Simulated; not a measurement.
# AgRhRb2F6, PBE: a self-consistent calculation at fixed positions

Program: an electronic-structure code (development build), plane waves with its own PAW datasets. The cell is a known structure type with other elements put in, then strained and with its atoms displaced. It was generated, and needn't be a real material.

## Input

Lengths are in Å, energies in eV and positions fractional. Keys for the starting density, mixing and convergence are left out.

```yaml
crystal:
  lattice:
    - [-0.037782, 4.369617, 4.391208]
    - [4.279498, 0.006205, 4.347221]
    - [4.373342, 4.419475, -0.087639]
  atoms:
    - { symbol: Ag, position: [0.473425, 0.517074, 0.504456] }
    - { symbol: Rh, position: [0.008546, 0.990647, 0.999314] }
    - { symbol: Rb, position: [0.269676, 0.278672, 0.215949] }
    - { symbol: Rb, position: [0.729563, 0.741048, 0.789339] }
    - { symbol: F, position: [0.771293, 0.209631, 0.258414] }
    - { symbol: F, position: [0.235081, 0.775287, 0.260396] }
    - { symbol: F, position: [0.241085, 0.771978, 0.760082] }
    - { symbol: F, position: [0.76816, 0.218969, 0.755118] }
    - { symbol: F, position: [0.24256, 0.216293, 0.746847] }
    - { symbol: F, position: [0.751853, 0.763138, 0.254844] }
kpoints:
  mp_grid: { grid: [4, 4, 4], shift: [0.0, 0.5, 0.0] }
magnetization:
  spin_polarized: false
scf:
  occupations: { method: fermi_dirac }
  lower_state_search: "off"
hamiltonian:
  pseudopotentials: { kind: paw }
  xc: pbe
basis:
  ecutwfc: 420
```

## Result

- Free energy: -25381.0688 eV per cell, -2538.1069 eV per atom (its zero depends on the PAW datasets)
- Energy extrapolated to zero smearing: -25381.0662 eV per cell
- Valence electrons: 96
- k-points at the start of the run: 32
- Spin: not polarised

Electrons near each atom are the smooth valence density's integral over a sphere (radii in Å: Ag 1.40, Rh 1.40, Rb 1.40, F 0.96). The spheres may overlap, only waves up to 11 Å⁻¹ are summed, and the values aren't ionic charges.

| Atom | Electrons |
|---|---|
| Ag 1 | 17.93 |
| Rh 2 | 16.13 |
| Rb 3 | 7.45 |
| Rb 4 | 7.45 |
| F 5 | 6.66 |
| F 6 | 6.68 |
| F 7 | 6.71 |
| F 8 | 6.65 |
| F 9 | 6.67 |
| F 10 | 6.66 |

Long-wave Fourier components of the smooth valence density, as its integral over the cell times exp(-iG·r), in electrons:

| h k l | d, Å | Re | Im |
|---|---|---|---|
| 0 0 1 | 5.150 | 0.39 | 0.44 |
| 1 0 0 | 5.073 | -0.61 | -3.42 |
| 1 1 1 | 5.015 | 0.85 | -0.19 |
| 0 1 0 | 5.005 | 3.13 | 2.91 |
| 1 1 0 | 4.411 | 29.8 | 1.00 |
| 1 0 1 | 4.391 | 29.1 | 1.31 |
| 0 1 1 | 4.344 | 29.0 | 0.06 |
| 1 0 -1 | 3.143 | 20.7 | 2.01 |
| 0 1 -1 | 3.127 | 20.8 | -1.04 |
| 1 1 2 | 3.108 | 21.0 | 2.27 |
| 2 1 1 | 3.097 | 21.2 | 0.12 |
| 1 -1 0 | 3.069 | 21.3 | 3.65 |
| 1 2 1 | 3.050 | 21.5 | -3.31 |
| 1 1 -1 | 2.688 | -7.18 | -1.05 |

This state isn't known to be the ground state.
